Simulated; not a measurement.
# Cl12Ru4, r2SCAN: a self-consistent calculation at fixed positions

Program: an electronic-structure code (development build), plane waves with its own PAW datasets. The cell is a known structure type with other elements put in, at an estimated volume. It was generated, and needn't be a real material.

## Input

Lengths are in Å, energies in eV and positions fractional. Keys for the starting density, mixing and convergence are left out.

```yaml
crystal:
  lattice:
    - [10.753156, 0.0, 0.0]
    - [0.0, 5.610105, 0.0]
    - [0.0, 0.0, 6.208326]
  atoms:
    - { symbol: Cl, position: [0.4081, 0.25, 0.0966] }
    - { symbol: Cl, position: [0.0919, 0.25, 0.0966] }
    - { symbol: Cl, position: [0.9081, 0.75, 0.9034] }
    - { symbol: Cl, position: [0.5919, 0.75, 0.9034] }
    - { symbol: Ru, position: [0.25, 0.01458, 0.2539] }
    - { symbol: Ru, position: [0.25, 0.48542, 0.2539] }
    - { symbol: Ru, position: [0.75, 0.98542, 0.7461] }
    - { symbol: Ru, position: [0.75, 0.51458, 0.7461] }
    - { symbol: Cl, position: [0.25, 0.75, 0.9478] }
    - { symbol: Cl, position: [0.75, 0.25, 0.0522] }
    - { symbol: Cl, position: [0.25, 0.25, 0.5694] }
    - { symbol: Cl, position: [0.75, 0.75, 0.4306] }
    - { symbol: Cl, position: [0.5972, 0.25, 0.5932] }
    - { symbol: Cl, position: [0.9028, 0.25, 0.5932] }
    - { symbol: Cl, position: [0.0972, 0.75, 0.4068] }
    - { symbol: Cl, position: [0.4028, 0.75, 0.4068] }
kpoints:
  mp_grid: { grid: [2, 3, 3], shift: [0.5, 0.5, 0.5] }
magnetization:
  spin_polarized: false
scf:
  occupations: { method: gaussian, width: 0.1189 }
  lower_state_search: "off"
hamiltonian:
  pseudopotentials: { kind: paw }
  xc: r2scan
basis:
  ecutwfc: 500
```

## Result

- Free energy: -36577.1210 eV per cell, -2286.0701 eV per atom (its zero depends on the PAW datasets)
- Energy extrapolated to zero smearing: -36577.0626 eV per cell
- Valence electrons: 148
- k-points at the start of the run: 4
- Spin: not polarised

Electrons near each atom are the smooth valence density's integral over a sphere (radii in Å: Cl 1.28, Ru 1.40). The spheres may overlap, only waves up to 11 Å⁻¹ are summed, and the values aren't ionic charges.

| Atom | Electrons |
|---|---|
| Cl 1 | 6.25 |
| Cl 2 | 6.25 |
| Cl 3 | 6.25 |
| Cl 4 | 6.25 |
| Ru 5 | 15.20 |
| Ru 6 | 15.20 |
| Ru 7 | 15.20 |
| Ru 8 | 15.20 |
| Cl 9 | 6.23 |
| Cl 10 | 6.23 |
| Cl 11 | 6.25 |
| Cl 12 | 6.25 |
| Cl 13 | 6.23 |
| Cl 14 | 6.23 |
| Cl 15 | 6.23 |
| Cl 16 | 6.23 |

Long-wave Fourier components of the smooth valence density, as the integral over the cell of the density times exp(-iG·r), in electrons:

| h k l | d, Å | Re | Im |
|---|---|---|---|
| 0 0 1 | 6.208 | -1.19 | 0.00 |
| 2 0 0 | 5.377 | -58.9 | 0.00 |
| 1 0 1 | 5.377 | -58.9 | 0.00 |
| 1 0 -1 | 5.377 | 58.9 | 0.00 |
| 1 1 0 | 4.974 | -4.15 | 0.00 |
| 1 -1 0 | 4.974 | 4.15 | 0.00 |
| 0 1 1 | 4.162 | -3.80 | 0.00 |
| 0 1 -1 | 4.162 | 3.80 | 0.00 |
| 2 0 1 | 4.064 | 1.63 | 0.00 |
| 2 0 -1 | 4.064 | 1.63 | 0.00 |
| 1 1 1 | 3.882 | 0.11 | 0.00 |
| 1 1 -1 | 3.882 | 0.11 | 0.00 |
| 1 -1 1 | 3.882 | -0.11 | 0.00 |
| 1 -1 -1 | 3.882 | -0.11 | 0.00 |

This state isn't known to be the ground state.
